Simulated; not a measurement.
# Ce2Zn4Mg2, PBE: a self-consistent calculation at fixed positions

Program: an electronic-structure code (development build), plane waves with its own PAW datasets. The cell is strained, with displaced atoms. It was generated, and needn't be a real material.

## Input

Lengths are in Å, energies in eV and positions fractional. Keys for the starting density, mixing and convergence are left out.

```yaml
crystal:
  lattice:
    - [-3.421476, 6.953828, 3.354382]
    - [3.422369, -0.038756, 3.432786]
    - [3.44737, 3.521739, -0.063757]
  atoms:
    - { symbol: Ce, position: [0.005313, 0.001633, 0.985239] }
    - { symbol: Ce, position: [0.501771, 0.511813, 0.986929] }
    - { symbol: Zn, position: [0.125223, 0.371392, 0.245368] }
    - { symbol: Zn, position: [0.625032, 0.888328, 0.24849] }
    - { symbol: Zn, position: [0.373634, 0.123274, 0.751297] }
    - { symbol: Zn, position: [0.869778, 0.609711, 0.750051] }
    - { symbol: Mg, position: [0.245205, 0.735738, 0.518158] }
    - { symbol: Mg, position: [0.742173, 0.252146, 0.513722] }
kpoints:
  mp_grid: { grid: [3, 4, 5], shift: [0.0, 0.0, 0.5] }
magnetization:
  spin_polarized: false
scf:
  occupations: { method: fermi_dirac }
  lower_state_search: "off"
hamiltonian:
  pseudopotentials: { kind: paw }
  xc: pbe
basis:
  ecutwfc: 420
```

## Result

- Free energy: -30277.2277 eV per cell, -3784.6535 eV per atom (its zero depends on the PAW datasets)
- Energy extrapolated to zero smearing: -30277.0268 eV per cell
- Valence electrons: 92
- k-points at the start of the run: 31
- Spin: not polarised

Electrons near each atom are the smooth valence density's integral over a sphere (radii in Å: Ce 1.40, Zn 1.40, Mg 1.40). The spheres may overlap, only waves up to 11 Å⁻¹ are summed, and the values aren't ionic charges.

| Atom | Electrons |
|---|---|
| Ce 1 | 9.37 |
| Ce 2 | 9.38 |
| Zn 3 | 11.26 |
| Zn 4 | 11.25 |
| Zn 5 | 11.27 |
| Zn 6 | 11.25 |
| Mg 7 | 8.92 |
| Mg 8 | 8.92 |

Long-wave Fourier components of the smooth valence density, as its integral over the cell times exp(-iG·r), in electrons:

| h k l | d, Å | Re | Im |
|---|---|---|---|
| 1 0 0 | 7.917 | -0.39 | -0.06 |
| 1 0 1 | 4.261 | 0.30 | -0.47 |
| 0 1 0 | 4.182 | -0.66 | -0.96 |
| 0 1 1 | 4.140 | 0.38 | -0.99 |
| 0 0 1 | 4.056 | -1.87 | 2.84 |
| 1 -1 0 | 4.017 | -3.65 | 0.23 |
| 1 1 1 | 3.959 | -1.02 | 0.71 |
| 2 0 0 | 3.958 | -3.40 | -1.90 |
| 2 0 1 | 3.508 | -9.92 | -0.82 |
| 1 1 0 | 3.444 | -10.0 | -0.34 |
| 1 -1 -1 | 3.434 | -10.1 | 1.10 |
| 1 0 -1 | 3.188 | 0.14 | -0.20 |
| 2 -1 0 | 3.184 | 1.49 | -1.37 |
| 2 1 1 | 3.144 | -0.24 | 1.84 |

This state isn't known to be the ground state.
